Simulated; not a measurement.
# Be2Te2, PBE: a self-consistent calculation at fixed positions

Program: an electronic-structure code (development build), plane waves with its own PAW datasets. The cell is strained, with displaced atoms. It was generated, and needn't be a real material.

## Input

Lengths are in Å, energies in eV and positions fractional. Keys for the starting density, mixing and convergence are left out.

```yaml
crystal:
  lattice:
    - [-2.67688, -0.065767, 2.705133]
    - [2.775939, -0.018537, 2.804192]
    - [0.04723, 5.594224, -0.084304]
  atoms:
    - { symbol: Be, position: [0.967358, 0.029984, 0.942741] }
    - { symbol: Be, position: [0.432858, 0.528885, 0.464691] }
    - { symbol: Te, position: [0.995052, 0.565049, 0.222709] }
    - { symbol: Te, position: [0.535268, 0.033119, 0.739257] }
kpoints:
  mp_grid: { grid: [5, 5, 3], shift: [0.0, 0.0, 0.0] }
magnetization:
  spin_polarized: false
scf:
  occupations: { method: fermi_dirac }
  lower_state_search: "off"
hamiltonian:
  pseudopotentials: { kind: paw }
  xc: pbe
basis:
  ecutwfc: 420
```

## Result

- Free energy: -14145.2462 eV per cell, -3536.3116 eV per atom (its zero depends on the PAW datasets)
- Energy extrapolated to zero smearing: -14145.2461 eV per cell
- Valence electrons: 36
- k-points at the start of the run: 38
- Spin: not polarised

Electrons near each atom are the smooth valence density's integral over a sphere (radii in Å: Be 1.31, Te 1.40). The spheres may overlap, only waves up to 11 Å⁻¹ are summed, and the values aren't ionic charges.

| Atom | Electrons |
|---|---|
| Be 1 | 2.41 |
| Be 2 | 2.07 |
| Te 3 | 14.36 |
| Te 4 | 14.44 |

Long-wave Fourier components of the smooth valence density, as its integral over the cell times exp(-iG·r), in electrons:

| h k l | d, Å | Re | Im |
|---|---|---|---|
| 0 0 1 | 5.592 | 1.35 | 0.33 |
| 0 1 0 | 3.946 | 0.72 | 2.18 |
| 1 0 0 | 3.804 | 0.34 | 2.65 |
| 0 1 -1 | 3.238 | -7.01 | -18.7 |
| 0 1 1 | 3.210 | 5.09 | 19.7 |
| 1 0 -1 | 3.196 | 5.56 | 19.4 |
| 1 0 1 | 3.097 | 1.46 | -18.4 |
| 0 0 2 | 2.796 | -16.3 | -3.61 |
| 1 1 0 | 2.752 | -15.1 | 6.98 |
| 1 -1 0 | 2.725 | -15.7 | -3.11 |
| 1 1 -1 | 2.500 | -0.34 | 0.13 |
| 1 -1 -1 | 2.467 | 2.73 | 0.16 |
| 1 1 1 | 2.440 | -1.12 | 0.36 |
| 1 -1 1 | 2.432 | -3.94 | -1.36 |

This state isn't known to be the ground state.
